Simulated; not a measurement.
# Sr2MnO4, r2SCAN: a self-consistent calculation at fixed positions

Program: an electronic-structure code (development build), plane waves with its own PAW datasets. The cell is strained, with displaced atoms. It was generated, and needn't be a real material.

## Input

Lengths are in Å, energies in eV and positions fractional. Keys for the starting density, mixing and convergence are left out.

```yaml
crystal:
  lattice:
    - [0.01247, 3.841779, 0.001554]
    - [3.823237, 0.01247, -0.037966]
    - [1.980492, 1.92456, -6.291344]
  atoms:
    - { symbol: Sr, position: [0.375587, 0.360099, 0.266885] }
    - { symbol: Sr, position: [0.613226, 0.655661, 0.699425] }
    - { symbol: Mn, position: [0.007308, 0.010886, 0.00255] }
    - { symbol: O, position: [0.457791, 0.019977, 0.996848] }
    - { symbol: O, position: [0.000792, 0.485369, 0.986445] }
    - { symbol: O, position: [0.115163, 0.13098, 0.722407] }
    - { symbol: O, position: [0.861925, 0.864799, 0.304793] }
kpoints:
  mp_grid: { grid: [5, 5, 3], shift: [0.0, 0.0, 0.5] }
magnetization:
  spin_polarized: false
scf:
  occupations: { method: fermi_dirac }
  lower_state_search: "off"
hamiltonian:
  pseudopotentials: { kind: paw }
  xc: r2scan
basis:
  ecutwfc: 500
```

## Result

- Free energy: -13294.7310 eV per cell, -1899.2473 eV per atom (its zero depends on the PAW datasets)
- Energy extrapolated to zero smearing: -13294.5936 eV per cell
- Valence electrons: 59
- k-points at the start of the run: 38
- Spin: not polarised

Electrons near each atom are the smooth valence density's integral over a sphere (radii in Å: Sr 1.40, Mn 1.40, O 0.95). The spheres may overlap, only waves up to 11 Å⁻¹ are summed, and the values aren't ionic charges.

| Atom | Electrons |
|---|---|
| Sr 1 | 8.11 |
| Sr 2 | 8.10 |
| Mn 3 | 16.54 |
| O 4 | 5.81 |
| O 5 | 5.79 |
| O 6 | 5.73 |
| O 7 | 5.70 |

Long-wave Fourier components of the smooth valence density, as the integral over the cell of the density times exp(-iG·r), in electrons:

| h k l | d, Å | Re | Im |
|---|---|---|---|
| 0 0 1 | 6.272 | 18.6 | 0.27 |
| 0 1 1 | 3.677 | 9.33 | -3.24 |
| 1 0 0 | 3.674 | 10.2 | -1.64 |
| 1 0 1 | 3.672 | 10.9 | -2.64 |
| 0 1 0 | 3.636 | 11.2 | -1.41 |
| 0 0 2 | 3.136 | 2.81 | 0.15 |
| 0 1 2 | 2.850 | 9.22 | 0.04 |
| 1 0 -1 | 2.830 | 9.44 | -3.47 |
| 1 0 2 | 2.828 | 9.51 | 1.47 |
| 0 1 -1 | 2.794 | 9.62 | -3.14 |
| 1 1 1 | 2.719 | 17.7 | -1.93 |
| 1 -1 0 | 2.701 | 17.9 | 0.19 |
| 1 1 2 | 2.507 | -4.56 | -3.22 |
| 1 -1 -1 | 2.494 | -0.52 | -0.64 |

This state isn't known to be the ground state. Spin polarisation was switched off, and a magnetic state may lie much lower.
